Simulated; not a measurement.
# Ba3Cd2Sb4, PBE: a self-consistent calculation at fixed positions

Program: an electronic-structure code (development build), plane waves with its own PAW datasets. The cell is strained, with displaced atoms. It was generated, and needn't be a real material.

## Input

Lengths are in Å, energies in eV and positions fractional. Keys for the starting density, mixing and convergence are left out.

```yaml
crystal:
  lattice:
    - [0.162888, 4.978342, -0.139289]
    - [8.732472, -2.19075, -0.134664]
    - [3.034164, 0.30077, -6.990905]
  atoms:
    - { symbol: Ba, position: [0.139382, 0.299408, 0.395602] }
    - { symbol: Ba, position: [0.890875, 0.748664, 0.57513] }
    - { symbol: Ba, position: [0.984319, 0.980003, 0.99748] }
    - { symbol: Cd, position: [0.343049, 0.655658, 0.969003] }
    - { symbol: Cd, position: [0.661623, 0.359713, 0.018063] }
    - { symbol: Sb, position: [0.238523, 0.443067, 0.799282] }
    - { symbol: Sb, position: [0.767711, 0.576721, 0.240312] }
    - { symbol: Sb, position: [0.488686, 0.991853, 0.687588] }
    - { symbol: Sb, position: [0.504546, 0.998147, 0.330399] }
kpoints:
  mp_grid: { grid: [4, 3, 3], shift: [0.5, 0.0, 0.5] }
magnetization:
  spin_polarized: false
scf:
  occupations: { method: fermi_dirac }
  lower_state_search: "off"
hamiltonian:
  pseudopotentials: { kind: paw }
  xc: pbe
basis:
  ecutwfc: 420
```

## Result

- Free energy: -60301.6278 eV per cell, -6700.1809 eV per atom (its zero depends on the PAW datasets)
- Energy extrapolated to zero smearing: -60301.6060 eV per cell
- Valence electrons: 130
- k-points at the start of the run: 18
- Spin: not polarised

Electrons near each atom are the smooth valence density's integral over a sphere (radii in Å: Ba 1.40, Cd 1.40, Sb 1.40). The spheres may overlap, only waves up to 11 Å⁻¹ are summed, and the values aren't ionic charges.

| Atom | Electrons |
|---|---|
| Ba 1 | 7.38 |
| Ba 2 | 7.41 |
| Ba 3 | 7.40 |
| Cd 4 | 18.80 |
| Cd 5 | 18.71 |
| Sb 6 | 13.19 |
| Sb 7 | 13.18 |
| Sb 8 | 13.26 |
| Sb 9 | 13.23 |

Long-wave Fourier components of the smooth valence density, as its integral over the cell times exp(-iG·r), in electrons:

| h k l | d, Å | Re | Im |
|---|---|---|---|
| 0 1 0 | 8.000 | -14.4 | 4.98 |
| 0 0 1 | 6.911 | 24.1 | 0.38 |
| 0 1 1 | 6.824 | -30.5 | 0.81 |
| 1 0 0 | 4.793 | -24.8 | -0.48 |
| 1 -1 0 | 4.691 | -14.5 | 0.37 |
| 0 1 -1 | 4.400 | -24.8 | -1.55 |
| 0 2 1 | 4.333 | -12.4 | 2.80 |
| 1 0 1 | 4.315 | 15.0 | -3.34 |
| 1 -1 -1 | 4.015 | 19.4 | 4.22 |
| 0 2 0 | 4.000 | 22.8 | 4.65 |
| 1 1 1 | 3.836 | 29.1 | 4.06 |
| 0 1 2 | 3.801 | -4.98 | -5.17 |
| 1 -1 1 | 3.760 | -19.3 | -0.39 |
| 1 1 0 | 3.704 | -3.32 | 0.76 |

This state isn't known to be the ground state.
